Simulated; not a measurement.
# O3PbTi, PBE +U: a self-consistent calculation at fixed positions

Program: an electronic-structure code (development build), plane waves with its own PAW datasets. The cell is strained, with displaced atoms. It was generated, and needn't be a real material.

## Input

Lengths are in Å, energies in eV and positions fractional. Keys for the starting density, mixing and convergence are left out.

```yaml
crystal:
  lattice:
    - [3.9307306, 0.03457817, 0.01071475]
    - [0.03457817, 3.92316526, 0.0286462]
    - [0.01134849, 0.03034051, 4.16644082]
  atoms:
    - { symbol: O, position: [0.49916052, 0.00019328, 0.6152848] }
    - { symbol: O, position: [0.99542851, 0.50228146, 0.61198779] }
    - { symbol: O, position: [0.50004551, 0.50185115, 0.13794108] }
    - { symbol: Pb, position: [0.99810744, 0.99701922, 0.99928544] }
    - { symbol: Ti, position: [0.50422109, 0.50100194, 0.52873026] }
kpoints:
  mp_grid: { grid: [5, 5, 4], shift: [0.5, 0.0, 0.0] }
magnetization:
  spin_polarized: true
scf:
  occupations: { method: methfessel_paxton, width: 0.1919 }
hamiltonian:
  pseudopotentials: { kind: paw }
  xc: pbe
  hubbard:
    projectors: all-electron-ortho-atomic
    sites:
      - { species: Ti, l: d, u_eff: 4.13 }
      - { species: O, l: p, u_eff: 0.0 }
    v: [{ species: [Ti, O], l: [d, p], v: 0.26, r_cut: 1.954 }]
basis:
  ecutwfc: 420
```

## Result

- Free energy: -16108.7511 eV per cell, -3221.7502 eV per atom (its zero depends on the PAW datasets)
- Energy extrapolated to zero smearing: -16108.7511 eV per cell
- Valence electrons: 44
- k-points at the start of the run: 51
- Spin: collinear, with every site's spin moment under 0.01 μB

Electrons near each atom are the smooth valence density's integral over a sphere (radii in Å: O 0.95, Pb 1.40, Ti 1.40). The spheres may overlap, only waves up to 11 Å⁻¹ are summed, and the values aren't ionic charges.

| Atom | Electrons |
|---|---|
| O 1 | 5.72 |
| O 2 | 5.72 |
| O 3 | 5.82 |
| Pb 4 | 11.83 |
| Ti 5 | 12.40 |

Long-wave Fourier components of the smooth valence density, as the integral over the cell of the density times exp(-iG·r), in electrons:

| h k l | d, Å | Re | Im |
|---|---|---|---|
| 0 0 1 | 4.166 | -3.54 | 4.45 |
| 1 0 0 | 3.930 | -4.29 | 0.46 |
| 0 1 0 | 3.922 | -4.29 | 0.35 |
| 0 1 1 | 2.877 | 11.2 | 2.29 |
| 1 0 1 | 2.866 | 10.9 | 1.89 |
| 1 0 -1 | 2.851 | 11.1 | -2.23 |
| 0 1 -1 | 2.835 | 11.0 | -2.11 |
| 1 1 0 | 2.801 | 9.33 | -0.15 |
| 1 -1 0 | 2.752 | 9.18 | -0.35 |
| 1 1 1 | 2.340 | 7.89 | -6.29 |
| 1 1 -1 | 2.309 | 7.64 | 6.94 |
| 1 -1 -1 | 2.303 | 7.48 | 6.79 |
| 1 -1 1 | 2.290 | 7.76 | -6.26 |
| 0 0 2 | 2.083 | 9.61 | -11.3 |

This state isn't known to be the ground state.
